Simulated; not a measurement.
# BaCe2CoO5, r2SCAN +U: a self-consistent calculation at fixed positions

Program: an electronic-structure code (development build), plane waves with its own PAW datasets. The cell is a known structure type with other elements put in, at an estimated volume. It was generated, and needn't be a real material.

## Input

Lengths are in Å, energies in eV and positions fractional. Keys for the starting density, mixing and convergence are left out.

```yaml
crystal:
  lattice:
    - [0.0, 5.943245, 0.0]
    - [3.846114, 0.0, 0.0]
    - [1.923057, 2.971623, -5.881959]
  atoms:
    - { symbol: Ba, position: [0.0, 0.0, 0.0] }
    - { symbol: Ce, position: [0.7038, 0.2038, 0.5924] }
    - { symbol: Ce, position: [0.2962, 0.7962, 0.4076] }
    - { symbol: Co, position: [0.5, 0.5, 0.0] }
    - { symbol: O, position: [0.5, 0.0, 0.0] }
    - { symbol: O, position: [0.107, 0.348, 0.304] }
    - { symbol: O, position: [0.589, 0.348, 0.304] }
    - { symbol: O, position: [0.893, 0.652, 0.696] }
    - { symbol: O, position: [0.411, 0.652, 0.696] }
kpoints:
  mp_grid: { grid: [4, 5, 3], shift: [0.5, 0.5, 0.5] }
magnetization:
  spin_polarized: false
scf:
  occupations: { method: gaussian, width: 0.0619 }
hamiltonian:
  pseudopotentials: { kind: paw }
  xc: r2scan
  hubbard:
    projectors: all-electron-ortho-atomic
    sites: [{ species: Ce, l: f, u: 3.55, j: 0.79 }]
basis:
  ecutwfc: 500
```

## Result

- Free energy: -27127.5338 eV per cell, -3014.1704 eV per atom (its zero depends on the PAW datasets)
- Energy extrapolated to zero smearing: -27127.5166 eV per cell
- Valence electrons: 81
- k-points at the start of the run: 30
- Spin: not polarised

Electrons near each atom are the smooth valence density's integral over a sphere (radii in Å: Ba 1.40, Ce 1.40, Co 1.39, O 0.95). The spheres may overlap, only waves up to 11 Å⁻¹ are summed, and the values aren't ionic charges.

| Atom | Electrons |
|---|---|
| Ba 1 | 7.33 |
| Ce 2 | 9.40 |
| Ce 3 | 9.40 |
| Co 4 | 16.86 |
| O 5 | 5.78 |
| O 6 | 5.68 |
| O 7 | 5.68 |
| O 8 | 5.68 |
| O 9 | 5.68 |

Eigenvalues of the Hubbard occupation matrices (for one spin):

- Ce 2 4f: 0.01 0.02 0.02 0.03 0.04 0.05 0.31
- Ce 3 4f: 0.01 0.02 0.02 0.03 0.04 0.05 0.31

Long-wave Fourier components of the smooth valence density, as its integral over the cell times exp(-iG·r), in electrons:

| h k l | d, Å | Re | Im |
|---|---|---|---|
| 0 0 1 | 5.882 | 5.81 | 0.00 |
| 1 0 0 | 5.305 | -19.7 | 0.00 |
| 1 0 1 | 5.305 | -19.7 | 0.00 |
| 0 1 0 | 3.656 | -12.3 | 0.00 |
| 0 1 1 | 3.656 | -12.3 | 0.00 |
| 1 0 2 | 3.273 | -4.90 | 0.00 |
| 1 0 -1 | 3.273 | -4.90 | 0.00 |
| 1 1 1 | 3.229 | 2.90 | 0.00 |
| 1 -1 0 | 3.229 | 2.90 | 0.00 |
| 2 0 1 | 2.972 | 11.3 | 0.00 |
| 0 0 2 | 2.941 | 9.81 | 0.00 |
| 1 1 0 | 2.830 | 17.5 | 0.00 |
| 1 1 2 | 2.830 | 17.5 | 0.00 |
| 1 -1 1 | 2.830 | 17.5 | 0.00 |

This state isn't known to be the ground state.
